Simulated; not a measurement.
# ReO6Ba2Ca, PBE: a self-consistent calculation at fixed positions

Program: an electronic-structure code (development build), plane waves with its own PAW datasets. The cell is strained, with displaced atoms. It was generated, and needn't be a real material.

## Input

Lengths are in Å, energies in eV and positions fractional. Keys for the starting density, mixing and convergence are left out.

```yaml
crystal:
  lattice:
    - [0.000563, 4.286234, 4.291242]
    - [4.328101, -0.000194, 4.292]
    - [4.314182, 4.273072, 0.013725]
  atoms:
    - { symbol: Re, position: [0.016094, 0.98544, 0.024194] }
    - { symbol: O, position: [0.77954, 0.239274, 0.22179] }
    - { symbol: O, position: [0.259133, 0.74838, 0.216304] }
    - { symbol: O, position: [0.234589, 0.775474, 0.736421] }
    - { symbol: O, position: [0.759491, 0.261571, 0.736763] }
    - { symbol: O, position: [0.216643, 0.22051, 0.768271] }
    - { symbol: O, position: [0.748504, 0.78791, 0.242408] }
    - { symbol: Ba, position: [0.25327, 0.246129, 0.258512] }
    - { symbol: Ba, position: [0.739967, 0.757835, 0.78533] }
    - { symbol: Ca, position: [0.540321, 0.499401, 0.487022] }
kpoints:
  mp_grid: { grid: [4, 4, 4], shift: [0.5, 0.0, 0.5] }
magnetization:
  spin_polarized: false
scf:
  occupations: { method: fermi_dirac }
  lower_state_search: "off"
hamiltonian:
  pseudopotentials: { kind: paw }
  xc: pbe
basis:
  ecutwfc: 420
```

## Result

- Free energy: -27997.5052 eV per cell, -2799.7505 eV per atom (its zero depends on the PAW datasets)
- Energy extrapolated to zero smearing: -27997.4099 eV per cell
- Valence electrons: 81
- k-points at the start of the run: 32
- Spin: not polarised

Electrons near each atom are the smooth valence density's integral over a sphere (radii in Å: Re 1.40, O 0.95, Ba 1.40, Ca 1.40). The spheres may overlap, only waves up to 11 Å⁻¹ are summed, and the values aren't ionic charges.

| Atom | Electrons |
|---|---|
| Re 1 | 14.10 |
| O 2 | 5.66 |
| O 3 | 5.70 |
| O 4 | 5.58 |
| O 5 | 5.62 |
| O 6 | 5.67 |
| O 7 | 5.66 |
| Ba 8 | 7.33 |
| Ba 9 | 7.33 |
| Ca 10 | 8.98 |

Long-wave Fourier components of the smooth valence density, as the integral over the cell of the density times exp(-iG·r), in electrons:

| h k l | d, Å | Re | Im |
|---|---|---|---|
| 0 1 0 | 4.965 | 7.23 | 0.85 |
| 1 1 1 | 4.965 | 6.54 | 0.03 |
| 1 0 0 | 4.964 | 6.01 | 0.93 |
| 0 0 1 | 4.944 | 6.72 | -2.17 |
| 0 1 1 | 4.321 | 17.3 | 1.35 |
| 1 1 0 | 4.285 | 17.6 | -4.76 |
| 1 0 1 | 4.280 | 16.8 | -1.80 |
| 1 2 1 | 3.048 | 12.4 | -2.41 |
| 1 -1 0 | 3.045 | 11.5 | -1.33 |
| 1 0 -1 | 3.037 | 11.6 | -1.97 |
| 1 1 2 | 3.036 | 11.2 | -8.09 |
| 2 1 1 | 3.033 | 11.4 | -6.61 |
| 0 1 -1 | 3.023 | 11.7 | 2.34 |
| 0 2 1 | 2.605 | 0.32 | -0.53 |

This state isn't known to be the ground state.
